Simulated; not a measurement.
# KBi8Pr3Ge2, PBE: a self-consistent calculation at fixed positions

Program: an electronic-structure code (development build), plane waves with its own PAW datasets. The system is an isolated atom, molecule or cluster in a periodic box.

## Input

Lengths are in Å, energies in eV and positions fractional. Keys for the starting density, mixing and convergence are left out.

```yaml
crystal:
  lattice:
    - [15.371443, 0.0, 0.0]
    - [0.0, 14.955409, 0.0]
    - [0.0, 0.0, 14.43392]
  atoms:
    - { symbol: K, position: [0.454777681, 0.454555656, 0.734794456] }
    - { symbol: Bi, position: [0.542928071, 0.491971755, 0.518326093] }
    - { symbol: Pr, position: [0.476175568, 0.303329828, 0.454825386] }
    - { symbol: Bi, position: [0.32989998, 0.283576304, 0.615419651] }
    - { symbol: Bi, position: [0.557015302, 0.25595792, 0.650443232] }
    - { symbol: Ge, position: [0.702033401, 0.315429914, 0.646561488] }
    - { symbol: Bi, position: [0.715757469, 0.456086153, 0.728596745] }
    - { symbol: Pr, position: [0.750969673, 0.53414374, 0.534312587] }
    - { symbol: Ge, position: [0.249030327, 0.404707083, 0.542621115] }
    - { symbol: Bi, position: [0.260058803, 0.543617492, 0.627815099] }
    - { symbol: Bi, position: [0.655867627, 0.713284653, 0.583797006] }
    - { symbol: Pr, position: [0.294591008, 0.623239717, 0.431991563] }
    - { symbol: Bi, position: [0.429587133, 0.74404208, 0.546741033] }
    - { symbol: Bi, position: [0.544257274, 0.376630953, 0.265205544] }
kpoints:
  mp_grid: { grid: [1, 1, 1], shift: [0.0, 0.0, 0.0] }
magnetization:
  spin_polarized: false
scf:
  occupations: { method: methfessel_paxton, width: 0.0252 }
  lower_state_search: "off"
hamiltonian:
  pseudopotentials: { kind: paw }
  xc: pbe
basis:
  ecutwfc: 420
```

## Result

- Free energy: -130089.7707 eV per cell, -9292.1265 eV per atom (its zero depends on the PAW datasets)
- Energy extrapolated to zero smearing: -130089.7694 eV per cell
- Valence electrons: 196
- k-points at the start of the run: 1
- Spin: not polarised

Electrons near each atom are the smooth valence density's integral over a sphere (radii in Å: K 1.40, Bi 1.40, Pr 1.40, Ge 1.40). The spheres may overlap, only waves up to 11 Å⁻¹ are summed, and the values aren't ionic charges.

| Atom | Electrons |
|---|---|
| K 1 | 7.82 |
| Bi 2 | 12.78 |
| Pr 3 | 10.41 |
| Bi 4 | 12.94 |
| Bi 5 | 12.97 |
| Ge 6 | 13.02 |
| Bi 7 | 12.97 |
| Pr 8 | 10.44 |
| Ge 9 | 13.02 |
| Bi 10 | 12.98 |
| Bi 11 | 12.74 |
| Pr 12 | 10.41 |
| Bi 13 | 12.73 |
| Bi 14 | 12.76 |

Long-wave Fourier components of the smooth valence density, as its integral over the cell times exp(-iG·r), in electrons:

| h k l | d, Å | Re | Im |
|---|---|---|---|
| 1 0 0 | 15.371 | -102 | 1.54 |
| 0 1 0 | 14.955 | -111 | -34.4 |
| 0 0 1 | 14.434 | -131 | 62.6 |
| 1 1 0 | 10.719 | 52.1 | 23.8 |
| 1 -1 0 | 10.719 | 41.8 | -25.6 |
| 1 0 1 | 10.522 | 53.5 | -8.98 |
| 1 0 -1 | 10.522 | 77.3 | 32.8 |
| 0 1 1 | 10.386 | 84.2 | -23.5 |
| 0 1 -1 | 10.386 | 54.9 | 40.6 |
| 1 1 1 | 8.606 | -18.4 | -10.2 |
| 1 1 -1 | 8.606 | -25.6 | -17.6 |
| 1 -1 1 | 8.606 | -22.1 | 2.70 |
| 1 -1 -1 | 8.606 | -36.8 | -6.88 |
| 2 0 0 | 7.686 | -23.2 | -12.0 |

This state isn't known to be the ground state.
